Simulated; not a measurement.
# O6La2V2, PBE: a self-consistent calculation at fixed positions

Program: an electronic-structure code (development build), plane waves with its own PAW datasets. The cell matches entry 4124856 of the Crystallography Open Database, at 0.965 times its volume per atom.

## Input

Lengths are in Å, energies in eV and positions fractional. Keys for the starting density, mixing and convergence are left out.

```yaml
crystal:
  lattice:
    - [3.86328165, 0.0, 3.86328165]
    - [0.0, 3.86328165, 0.0]
    - [3.86328165, 0.0, -3.86328165]
  atoms:
    - { symbol: O, position: [0.25, 0.5, 0.25] }
    - { symbol: O, position: [0.75, 0.5, 0.75] }
    - { symbol: O, position: [0.25, 0.5, 0.75] }
    - { symbol: O, position: [0.75, 0.5, 0.25] }
    - { symbol: O, position: [0.0, 0.0, 0.5] }
    - { symbol: O, position: [0.5, 0.0, 0.0] }
    - { symbol: La, position: [0.0, 0.0, 0.0] }
    - { symbol: La, position: [0.5, 0.0, 0.5] }
    - { symbol: V, position: [0.0, 0.5, 0.5] }
    - { symbol: V, position: [0.5, 0.5, 0.0] }
kpoints:
  mp_grid: { grid: [4, 5, 4], shift: [0.0, 0.5, 0.0] }
magnetization:
  spin_polarized: true
scf:
  occupations: { method: fermi_dirac }
hamiltonian:
  pseudopotentials: { kind: paw }
  xc: pbe
basis:
  ecutwfc: 420
```

## Result

- Free energy: -21743.5711 eV per cell, -2174.3571 eV per atom (its zero depends on the PAW datasets)
- Energy extrapolated to zero smearing: -21743.4851 eV per cell
- Valence electrons: 84
- k-points at the start of the run: 42 (the crystal's symmetry wasn't imposed)
- Spin: collinear
- Total spin moment of the cell: about 0.0 μB

Electrons near each atom are the smooth valence density's integral over a sphere (radii in Å: O 0.95, La 1.40, V 1.40). The spheres may overlap, only waves up to 11 Å⁻¹ are summed, and the values aren't ionic charges. The spin moments are the program's own, from other spheres that don't overlap.

| Atom | Electrons | Spin moment, μB |
|---|---|---|
| O 1 | 5.76 | 0.00 |
| O 2 | 5.76 | 0.00 |
| O 3 | 5.76 | 0.00 |
| O 4 | 5.76 | 0.00 |
| O 5 | 5.75 | 0.01 |
| O 6 | 5.75 | -0.01 |
| La 7 | 8.16 | 0.00 |
| La 8 | 8.16 | 0.00 |
| V 9 | 13.58 | -1.07 |
| V 10 | 13.58 | 1.07 |

Long-wave Fourier components of the smooth valence density, as the integral over the cell of the density times exp(-iG·r), in electrons:

| h k l | d, Å | Re | Im |
|---|---|---|---|
| 1 0 -1 | 3.863 | -18.1 | 0.00 |
| 0 1 0 | 3.863 | -18.1 | 0.00 |
| 1 0 1 | 3.863 | -18.1 | 0.00 |
| 0 0 2 | 2.732 | 13.8 | 0.00 |
| 1 1 1 | 2.732 | 13.8 | 0.00 |
| 1 1 -1 | 2.732 | 13.8 | 0.00 |
| 1 -1 1 | 2.732 | 13.8 | 0.00 |
| 1 -1 -1 | 2.732 | 13.8 | 0.00 |
| 2 0 0 | 2.732 | 13.8 | 0.00 |
| 0 1 2 | 2.231 | 12.2 | 0.00 |
| 0 1 -2 | 2.231 | 12.2 | 0.00 |
| 2 1 0 | 2.231 | 12.2 | 0.00 |
| 2 -1 0 | 2.231 | 12.2 | 0.00 |
| 2 0 -2 | 1.932 | 30.6 | 0.00 |

This state isn't known to be the ground state.
